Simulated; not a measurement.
# O7As2Mg2, a composed functional: a self-consistent calculation at fixed positions

Program: an electronic-structure code (development build), plane waves with its own PAW datasets. The cell is strained, with displaced atoms. It was generated, and needn't be a real material.

## Input

Lengths are in Å, energies in eV and positions fractional. Keys for the starting density, mixing and convergence are left out.

```yaml
crystal:
  lattice:
    - [3.271159, 4.215707, 0.036756]
    - [3.309119, -4.245087, 0.04128]
    - [1.086683, -0.002638, -4.617813]
  atoms:
    - { symbol: O, position: [0.456826, 0.075334, 0.221672] }
    - { symbol: O, position: [0.925843, 0.579743, 0.738355] }
    - { symbol: O, position: [0.589018, 0.981621, 0.720625] }
    - { symbol: O, position: [0.063841, 0.396301, 0.283544] }
    - { symbol: As, position: [0.218933, 0.223612, 0.086597] }
    - { symbol: As, position: [0.784459, 0.749131, 0.914426] }
    - { symbol: O, position: [0.391615, 0.385587, 0.740691] }
    - { symbol: O, position: [0.600067, 0.595625, 0.259592] }
    - { symbol: O, position: [0.989077, 0.94966, 0.05219] }
    - { symbol: Mg, position: [0.286743, 0.682457, 0.49583] }
    - { symbol: Mg, position: [0.699933, 0.282493, 0.521206] }
kpoints:
  mp_grid: { grid: [4, 4, 4], shift: [0.5, 0.0, 0.5] }
magnetization:
  spin_polarized: false
scf:
  occupations: { method: methfessel_paxton, width: 0.1444 }
  lower_state_search: "off"
hamiltonian:
  pseudopotentials: { kind: paw }
  xc: { exchange: { slater: 0.4, b88: 0.6 }, correlation: vwn5 }
basis:
  ecutwfc: 420
```

## Result

- Free energy: -17527.6803 eV per cell, -1593.4255 eV per atom (its zero depends on the PAW datasets)
- Energy extrapolated to zero smearing: -17527.6803 eV per cell
- Valence electrons: 92
- k-points at the start of the run: 32
- Spin: not polarised

Electrons near each atom are the smooth valence density's integral over a sphere (radii in Å: O 0.95, As 1.40, Mg 1.40). The spheres may overlap, only waves up to 11 Å⁻¹ are summed, and the values aren't ionic charges.

| Atom | Electrons |
|---|---|
| O 1 | 5.68 |
| O 2 | 5.96 |
| O 3 | 5.68 |
| O 4 | 5.83 |
| As 5 | 16.12 |
| As 6 | 16.62 |
| O 7 | 5.76 |
| O 8 | 5.76 |
| O 9 | 6.04 |
| Mg 10 | 9.34 |
| Mg 11 | 10.25 |

Long-wave Fourier components of the smooth valence density, as the integral over the cell of the density times exp(-iG·r), in electrons:

| h k l | d, Å | Re | Im |
|---|---|---|---|
| 0 1 0 | 5.138 | -5.52 | -1.84 |
| 1 0 0 | 5.094 | -3.01 | 1.75 |
| 0 0 1 | 4.630 | 7.06 | -0.86 |
| 1 -1 0 | 4.230 | 11.6 | -2.92 |
| 0 1 1 | 3.781 | 0.60 | -0.09 |
| 1 0 1 | 3.766 | -2.37 | -1.07 |
| 1 1 0 | 3.212 | -16.6 | 4.74 |
| 0 1 -1 | 3.177 | 22.1 | 4.01 |
| 1 0 -1 | 3.165 | 24.0 | 1.05 |
| 1 -1 1 | 3.125 | 36.5 | -8.19 |
| 1 -1 -1 | 3.122 | 29.9 | -2.32 |
| 1 1 1 | 2.957 | -38.0 | -3.10 |
| 1 -2 0 | 2.591 | 2.16 | -4.21 |
| 2 -1 0 | 2.574 | 15.8 | -1.95 |

This state isn't known to be the ground state.
